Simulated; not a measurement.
# Li4Br4, r2SCAN: a self-consistent calculation at fixed positions

Program: an electronic-structure code (development build), plane waves with its own PAW datasets. The cell is a known structure type with other elements put in, at an estimated volume, with no exact symmetry. It was generated, and needn't be a real material.

## Input

Lengths are in Å, energies in eV and positions fractional. Keys for the starting density, mixing and convergence are left out.

```yaml
crystal:
  lattice:
    - [3.72292765, -0.0356088, -0.00550307]
    - [-0.06105962, 6.39890709, -0.03693093]
    - [-0.06500906, -0.03571557, 6.30612624]
  atoms:
    - { symbol: Li, position: [0.117581, 0.502598, 0.461184] }
    - { symbol: Li, position: [0.625242, 0.004784, 0.459582] }
    - { symbol: Li, position: [0.128891, 0.50136, 0.954816] }
    - { symbol: Li, position: [0.641652, 0.99997, 0.961647] }
    - { symbol: Br, position: [0.127537, 0.160899, 0.70674] }
    - { symbol: Br, position: [0.631996, 0.666239, 0.709821] }
    - { symbol: Br, position: [0.132952, 0.833718, 0.211564] }
    - { symbol: Br, position: [0.62817, 0.32835, 0.215206] }
kpoints:
  mp_grid: { grid: [5, 3, 3], shift: [0.5, 0.5, 0.5] }
magnetization:
  spin_polarized: false
scf:
  occupations: { method: fermi_dirac }
  lower_state_search: "off"
hamiltonian:
  pseudopotentials: { kind: paw }
  xc: r2scan
basis:
  ecutwfc: 500
```

## Result

- Free energy: -12005.6246 eV per cell, -1500.7031 eV per atom (its zero depends on the PAW datasets)
- Energy extrapolated to zero smearing: -12005.6246 eV per cell
- Valence electrons: 40
- k-points at the start of the run: 23
- Spin: not polarised

Electrons near each atom are the smooth valence density's integral over a sphere (radii in Å: Li 1.40, Br 1.40). The spheres may overlap, only waves up to 11 Å⁻¹ are summed, and the values aren't ionic charges.

| Atom | Electrons |
|---|---|
| Li 1 | 2.68 |
| Li 2 | 2.72 |
| Li 3 | 2.65 |
| Li 4 | 2.68 |
| Br 5 | 6.20 |
| Br 6 | 6.20 |
| Br 7 | 6.20 |
| Br 8 | 6.20 |

Long-wave Fourier components of the smooth valence density, as the integral over the cell of the density times exp(-iG·r), in electrons:

| h k l | d, Å | Re | Im |
|---|---|---|---|
| 0 1 0 | 6.398 | 0.34 | -0.01 |
| 0 0 1 | 6.306 | -0.38 | -0.03 |
| 0 1 -1 | 4.517 | 0.25 | 0.30 |
| 0 1 1 | 4.465 | -0.18 | 0.06 |
| 1 0 0 | 3.722 | 0.19 | 0.18 |
| 1 -1 0 | 3.244 | -0.84 | 0.44 |
| 1 0 -1 | 3.222 | 0.07 | -0.21 |
| 0 2 0 | 3.199 | 1.06 | -0.44 |
| 1 1 0 | 3.191 | -0.56 | 0.79 |
| 1 0 1 | 3.189 | -0.06 | 0.23 |
| 0 0 2 | 3.153 | -4.75 | -2.38 |
| 1 -1 -1 | 2.890 | 4.74 | -7.97 |
| 1 -1 1 | 2.880 | -7.60 | 5.49 |
| 0 2 -1 | 2.866 | -8.90 | 2.00 |

This state isn't known to be the ground state.
